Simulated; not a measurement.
# TlSe2CoIr, PBEsol with spin-orbit coupling: a self-consistent calculation at fixed positions

Program: an electronic-structure code (development build), plane waves with its own PAW datasets. The cell is a crystal's, with a point defect. It was generated, and needn't be a real material.

## Input

Lengths are in Å, energies in eV and positions fractional. Keys for the starting density, mixing and convergence are left out.

```yaml
crystal:
  lattice:
    - [0.029008, 3.959505, 0.082802]
    - [3.915305, 0.029008, -0.020514]
    - [2.008137, 1.849028, -6.949783]
  atoms:
    - { symbol: Tl, position: [0.99084, 0.988013, 0.022589] }
    - { symbol: Se, position: [0.341536, 0.357126, 0.297109] }
    - { symbol: Se, position: [0.630876, 0.628268, 0.708169] }
    - { symbol: Co, position: [0.753492, 0.231639, 0.50561], spin: 3, spin_axis: [-0.93149, -0.35317, 0.08718] }
    - { symbol: Ir, position: [0.248073, 0.753283, 0.498723], spin: 1, spin_axis: [-0.93149, -0.35317, 0.08718] }
kpoints:
  mp_grid: { grid: [5, 5, 3], shift: [0.0, 0.0, 0.0] }
magnetization:
  noncollinear: true
  spin_orbit: true
scf:
  occupations: { method: fermi_dirac, width: 0.0417 }
hamiltonian:
  pseudopotentials: { kind: paw_fr }
  xc: pbesol
basis:
  ecutwfc: 420
```

## Result

- Free energy: -39102.7833 eV per cell, -7820.5567 eV per atom (its zero depends on the PAW datasets)
- Energy extrapolated to zero smearing: -39102.7702 eV per cell
- Valence electrons: 79
- k-points at the start of the run: 75
- Spin: spinor wavefunctions
- Total spin moment of the cell: about (-0.7, 0.1, 0.1) μB

Electrons near each atom are the smooth valence density's integral over a sphere (radii in Å: Tl 1.40, Se 1.40, Co 1.39, Ir 1.40). The spheres may overlap, only waves up to 11 Å⁻¹ are summed, and the values aren't ionic charges. The spin moments are the program's own, under a smooth weight round each atom that overlaps its neighbours', so an atom can show some of a neighbour's spin and they needn't add up to the total.

| Atom | Electrons | Spin moment (x, y, z), μB |
|---|---|---|
| Tl 1 | 11.15 | -0.01, 0.00, 0.00 |
| Se 2 | 15.26 | -0.01, 0.00, 0.00 |
| Se 3 | 15.21 | -0.01, 0.00, 0.00 |
| Co 4 | 16.76 | -0.57, 0.07, 0.05 |
| Ir 5 | 16.12 | -0.06, 0.01, 0.00 |

Long-wave Fourier components of the smooth valence density, as its integral over the cell times exp(-iG·r), in electrons:

| h k l | d, Å | Re | Im |
|---|---|---|---|
| 0 0 1 | 6.976 | -28.1 | -1.02 |
| 1 0 0 | 3.849 | -6.15 | 1.09 |
| 0 1 1 | 3.780 | -6.13 | 0.96 |
| 1 0 1 | 3.765 | -7.02 | -3.67 |
| 0 1 0 | 3.759 | -5.86 | -1.98 |
| 0 0 2 | 3.488 | 12.4 | -2.33 |
| 1 0 -1 | 3.078 | 27.3 | 0.91 |
| 0 1 2 | 3.011 | 28.1 | -3.79 |
| 0 1 -1 | 2.979 | 23.9 | 5.22 |
| 1 0 2 | 2.953 | 28.1 | 2.21 |
| 1 1 1 | 2.804 | 5.50 | 1.64 |
| 1 -1 0 | 2.762 | 5.69 | 2.09 |
| 1 1 0 | 2.622 | 22.3 | 1.29 |
| 1 -1 -1 | 2.601 | 19.4 | -0.64 |

This state isn't known to be the ground state.
